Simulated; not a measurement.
# Pd2Eu2Tl4, a composed functional: a self-consistent calculation at fixed positions

Program: an electronic-structure code (development build), plane waves with its own PAW datasets. The cell is strained, with displaced atoms. It was generated, and needn't be a real material.

## Input

Lengths are in Å, energies in eV and positions fractional. Keys for the starting density, mixing and convergence are left out.

```yaml
crystal:
  lattice:
    - [4.434884, -0.059864, 0.039893]
    - [2.289654, -5.325354, 0.034294]
    - [-0.072507, 0.021617, -7.7056]
  atoms:
    - { symbol: Pd, position: [0.251381, 0.424344, 0.750181] }
    - { symbol: Pd, position: [0.73239, 0.551638, 0.250332] }
    - { symbol: Eu, position: [0.567697, 0.864442, 0.746704] }
    - { symbol: Eu, position: [0.435955, 0.123493, 0.246388] }
    - { symbol: Tl, position: [0.14779, 0.700594, 0.445319] }
    - { symbol: Tl, position: [0.846896, 0.283228, 0.94861] }
    - { symbol: Tl, position: [0.845565, 0.304167, 0.535791] }
    - { symbol: Tl, position: [0.145655, 0.709041, 0.064239] }
kpoints:
  mp_grid: { grid: [5, 4, 3], shift: [0.0, 0.0, 0.5] }
magnetization:
  spin_polarized: false
scf:
  occupations: { method: fermi_dirac, width: 0.1106 }
  lower_state_search: "off"
hamiltonian:
  pseudopotentials: { kind: paw }
  xc: { exchange: { slater: 0.52, b88: 0.48 }, correlation: pbe }
basis:
  ecutwfc: 420
```

## Result

- Free energy: -76083.6783 eV per cell, -9510.4598 eV per atom (its zero depends on the PAW datasets)
- Energy extrapolated to zero smearing: -76082.6454 eV per cell
- Valence electrons: 122
- k-points at the start of the run: 31
- Spin: not polarised

Electrons near each atom are the smooth valence density's integral over a sphere (radii in Å: Pd 1.40, Eu 1.40, Tl 1.40). The spheres may overlap, only waves up to 11 Å⁻¹ are summed, and the values aren't ionic charges.

| Atom | Electrons |
|---|---|
| Pd 1 | 17.37 |
| Pd 2 | 17.49 |
| Eu 3 | 14.72 |
| Eu 4 | 14.74 |
| Tl 5 | 11.47 |
| Tl 6 | 11.44 |
| Tl 7 | 11.48 |
| Tl 8 | 11.45 |

Long-wave Fourier components of the smooth valence density, as its integral over the cell times exp(-iG·r), in electrons:

| h k l | d, Å | Re | Im |
|---|---|---|---|
| 0 0 1 | 7.705 | -0.55 | -2.21 |
| 0 1 0 | 5.294 | -21.2 | -1.48 |
| 0 1 -1 | 4.374 | -2.85 | -1.31 |
| 0 1 1 | 4.353 | 6.36 | 0.17 |
| 1 1 0 | 4.129 | -9.28 | -1.16 |
| 1 0 0 | 4.050 | -2.50 | 0.64 |
| 0 0 2 | 3.852 | -23.3 | -0.24 |
| 1 1 -1 | 3.669 | 8.67 | 4.38 |
| 1 1 1 | 3.611 | -7.22 | -2.95 |
| 1 0 -1 | 3.607 | -9.17 | -0.61 |
| 1 0 1 | 3.563 | 8.91 | 0.11 |
| 0 1 -2 | 3.123 | 0.18 | 0.15 |
| 0 1 2 | 3.107 | 4.13 | -1.02 |
| 1 1 -2 | 2.844 | 36.0 | -0.69 |

This state isn't known to be the ground state.
